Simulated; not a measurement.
# CsScS2, PBE: a self-consistent calculation at fixed positions

Program: an electronic-structure code (development build), plane waves with its own PAW datasets. The cell is a known structure type with other elements put in, then strained and with its atoms displaced. It was generated, and needn't be a real material.

## Input

Lengths are in Å, energies in eV and positions fractional. Keys for the starting density, mixing and convergence are left out.

```yaml
crystal:
  lattice:
    - [1.851538, 3.320301, 0.035154]
    - [-1.951354, 3.37793, 0.002462]
    - [0.097735, -2.189917, 7.323987]
  atoms:
    - { symbol: Cs, position: [0.087038, 0.92124, 0.971975] }
    - { symbol: Sc, position: [0.555374, 0.413419, 0.485757] }
    - { symbol: S, position: [0.182138, 0.245135, 0.688784] }
    - { symbol: S, position: [0.826416, 0.805151, 0.319872] }
kpoints:
  mp_grid: { grid: [6, 5, 3], shift: [0.5, 0.0, 0.5] }
magnetization:
  spin_polarized: false
scf:
  occupations: { method: fermi_dirac }
  lower_state_search: "off"
hamiltonian:
  pseudopotentials: { kind: paw }
  xc: pbe
basis:
  ecutwfc: 420
```

## Result

- Free energy: -9616.1794 eV per cell, -2404.0449 eV per atom (its zero depends on the PAW datasets)
- Energy extrapolated to zero smearing: -9616.1794 eV per cell
- Valence electrons: 32
- k-points at the start of the run: 45
- Spin: not polarised

Electrons near each atom are the smooth valence density's integral over a sphere (radii in Å: Cs 1.40, Sc 1.40, S 1.32). The spheres may overlap, only waves up to 11 Å⁻¹ are summed, and the values aren't ionic charges.

| Atom | Electrons |
|---|---|
| Cs 1 | 6.79 |
| Sc 2 | 9.79 |
| S 3 | 5.48 |
| S 4 | 5.53 |

Long-wave Fourier components of the smooth valence density, as its integral over the cell times exp(-iG·r), in electrons:

| h k l | d, Å | Re | Im |
|---|---|---|---|
| 0 0 1 | 7.335 | -6.82 | 0.54 |
| 0 0 2 | 3.668 | 6.21 | 2.97 |
| 0 1 0 | 3.307 | -1.41 | -2.02 |
| 1 1 -1 | 3.304 | -4.70 | -1.32 |
| 1 0 0 | 3.238 | -0.58 | 0.41 |
| 1 1 0 | 3.213 | 5.17 | 2.02 |
| 0 1 -1 | 3.213 | 3.35 | 4.83 |
| 1 0 -1 | 3.111 | 2.54 | -4.92 |
| 0 1 1 | 2.849 | 10.9 | 4.42 |
| 1 1 -2 | 2.845 | 13.4 | -1.56 |
| 1 0 1 | 2.833 | 11.4 | -2.68 |
| 1 1 1 | 2.680 | 0.46 | -2.18 |
| 0 1 -2 | 2.678 | -0.54 | -2.03 |
| 1 0 -2 | 2.596 | -2.01 | 1.26 |

This state isn't known to be the ground state.
